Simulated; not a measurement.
# Cu2Ti4S8, PBE +U: a self-consistent calculation at fixed positions

Program: an electronic-structure code (development build), plane waves with its own PAW datasets. The cell is a slab in vacuum. It was generated, and needn't be a real material.

## Input

Lengths are in Å, energies in eV and positions fractional. Keys for the starting density, mixing and convergence are left out.

```yaml
crystal:
  lattice:
    - [7.242091, 0.0, 0.0]
    - [3.422087, -6.319332, 0.0]
    - [0.0, 0.0, 21.66694161]
  atoms:
    - { symbol: Cu, position: [0.360772, 0.367439, 0.57334612] }
    - { symbol: Cu, position: [0.04346, 0.043697, 0.49880101] }
    - { symbol: Ti, position: [0.524212, 0.542864, 0.40716133] }
    - { symbol: Ti, position: [0.027852, 0.570961, 0.39230271] }
    - { symbol: Ti, position: [0.569865, 0.039067, 0.40607765] }
    - { symbol: Ti, position: [0.677306, 0.722382, 0.52681126] }
    - { symbol: S, position: [0.539673, 0.567905, 0.60255494] }
    - { symbol: S, position: [0.404084, 0.867906, 0.4640649] }
    - { symbol: S, position: [0.509026, 0.055162, 0.60044159] }
    - { symbol: S, position: [0.019768, 0.056222, 0.60509439] }
    - { symbol: S, position: [0.987887, 0.586666, 0.60769729] }
    - { symbol: S, position: [0.837809, 0.897051, 0.45327438] }
    - { symbol: S, position: [0.360997, 0.396725, 0.45864477] }
    - { symbol: S, position: [0.844641, 0.420469, 0.46233478] }
  symmetry: { detect: false, time_reversal: true }
kpoints:
  mp_grid: { grid: [3, 3, 1], shift: [0.5, 0.0, 0.0] }
magnetization:
  spin_polarized: true
scf:
  occupations: { method: fermi_dirac }
  lower_state_search: "off"
hamiltonian:
  pseudopotentials: { kind: paw }
  xc: pbe
  hubbard:
    projectors: all-electron-ortho-atomic
    sites:
      - { species: Cu, l: d, u_eff: 4.17 }
      - { species: Ti, l: d, u_eff: 6.93 }
efield:
  axis: 3
  dipole_correction: true
basis:
  ecutwfc: 420
```

## Result

- Free energy: -30447.5712 eV per cell, -2174.8265 eV per atom (its zero depends on the PAW datasets)
- Energy extrapolated to zero smearing: -30447.4657 eV per cell
- Valence electrons: 134
- k-points at the start of the run: 5
- Spin: collinear
- Total spin moment of the cell: about 6.6 μB

Electrons near each atom are the smooth valence density's integral over a sphere (radii in Å: Cu 1.40, Ti 1.40, S 1.32). The spheres may overlap, only waves up to 11 Å⁻¹ are summed, and the values aren't ionic charges. The spin moments are the program's own, from other spheres that don't overlap.

| Atom | Electrons | Spin moment, μB |
|---|---|---|
| Cu 1 | 18.64 | -0.14 |
| Cu 2 | 18.46 | 0.06 |
| Ti 3 | 10.99 | 1.35 |
| Ti 4 | 10.59 | 1.55 |
| Ti 5 | 11.20 | 1.16 |
| Ti 6 | 10.95 | 0.80 |
| S 7 | 5.05 | -0.39 |
| S 8 | 5.64 | -0.04 |
| S 9 | 5.20 | -0.22 |
| S 10 | 4.84 | 0.64 |
| S 11 | 4.98 | -0.34 |
| S 12 | 5.78 | -0.06 |
| S 13 | 5.51 | -0.08 |
| S 14 | 5.52 | -0.05 |

Long-wave Fourier components of the smooth valence density, as its integral over the cell times exp(-iG·r), in electrons:

| h k l | d, Å | Re | Im |
|---|---|---|---|
| 0 0 1 | 21.667 | -118 | -1.64 |
| 0 0 2 | 10.834 | 77.5 | 3.00 |
| 0 0 3 | 7.222 | -29.6 | -3.72 |
| 1 0 0 | 6.368 | -10.2 | -1.80 |
| 0 1 0 | 6.319 | -6.36 | -0.53 |
| 1 1 0 | 6.198 | -4.67 | 9.29 |
| 1 0 1 | 6.110 | 14.4 | 0.78 |
| 1 0 -1 | 6.110 | 1.48 | 2.41 |
| 0 1 1 | 6.067 | 9.56 | 1.08 |
| 0 1 -1 | 6.067 | -3.41 | 0.43 |
| 1 1 1 | 5.959 | 1.66 | -4.21 |
| 1 1 -1 | 5.959 | 3.11 | -7.70 |
| 1 0 2 | 5.490 | -12.7 | 0.97 |
| 1 0 -2 | 5.490 | 9.54 | -2.75 |

This state isn't known to be the ground state.
